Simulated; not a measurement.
# Os4Pd3, PBE: a self-consistent calculation at fixed positions

Program: an electronic-structure code (development build), plane waves with its own PAW datasets. The cell is a crystal's, with a point defect. It was generated, and needn't be a real material.

## Input

Lengths are in Å, energies in eV and positions fractional. Keys for the starting density, mixing and convergence are left out.

```yaml
crystal:
  lattice:
    - [6.676537, 3.339836, -0.000129]
    - [0.000642, 6.678388, 5.0e-05]
    - [-7.7e-05, 2.5e-05, 3.339719]
  atoms:
    - { symbol: Os, position: [0.234938, 0.120998, 0.520688] }
    - { symbol: Os, position: [0.268552, 0.611908, 0.450036] }
    - { symbol: Os, position: [0.763656, 0.352387, 0.566811] }
    - { symbol: Os, position: [0.750528, 0.850577, 0.487628] }
    - { symbol: Pd, position: [0.005629, 0.00547, 0.966562] }
    - { symbol: Pd, position: [0.005516, 0.481597, 0.00438] }
    - { symbol: Pd, position: [0.505898, 0.255923, 0.048234] }
kpoints:
  mp_grid: { grid: [3, 3, 5], shift: [0.5, 0.0, 0.5] }
magnetization:
  spin_polarized: false
scf:
  occupations: { method: fermi_dirac }
  lower_state_search: "off"
hamiltonian:
  pseudopotentials: { kind: paw }
  xc: pbe
basis:
  ecutwfc: 420
```

## Result

- Free energy: -66443.9980 eV per cell, -9491.9997 eV per atom (its zero depends on the PAW datasets)
- Energy extrapolated to zero smearing: -66443.7912 eV per cell
- Valence electrons: 118
- k-points at the start of the run: 23
- Spin: not polarised

Electrons near each atom are the smooth valence density's integral over a sphere (radii in Å: Os 1.40, Pd 1.40). The spheres may overlap, only waves up to 11 Å⁻¹ are summed, and the values aren't ionic charges.

| Atom | Electrons |
|---|---|
| Os 1 | 14.28 |
| Os 2 | 14.23 |
| Os 3 | 14.32 |
| Os 4 | 14.17 |
| Pd 5 | 17.19 |
| Pd 6 | 17.14 |
| Pd 7 | 17.13 |

Long-wave Fourier components of the smooth valence density, as its integral over the cell times exp(-iG·r), in electrons:

| h k l | d, Å | Re | Im |
|---|---|---|---|
| 1 0 0 | 6.676 | 17.3 | -0.43 |
| 1 1 0 | 5.973 | 1.93 | 11.1 |
| 0 1 0 | 5.973 | -1.15 | -18.8 |
| 2 1 0 | 3.704 | -2.83 | -19.4 |
| 1 -1 0 | 3.703 | 1.92 | -8.73 |
| 0 0 1 | 3.340 | -1.45 | 0.04 |
| 1 2 0 | 3.339 | -1.72 | -7.14 |
| 2 0 0 | 3.338 | -1.60 | -0.49 |
| 1 0 -1 | 2.987 | 15.4 | -6.46 |
| 1 0 1 | 2.987 | 6.78 | 6.13 |
| 2 2 0 | 2.987 | 13.4 | 2.14 |
| 0 2 0 | 2.986 | 7.87 | 2.07 |
| 1 1 -1 | 2.915 | -8.13 | 7.32 |
| 1 1 1 | 2.915 | 9.93 | 13.2 |

This state isn't known to be the ground state.
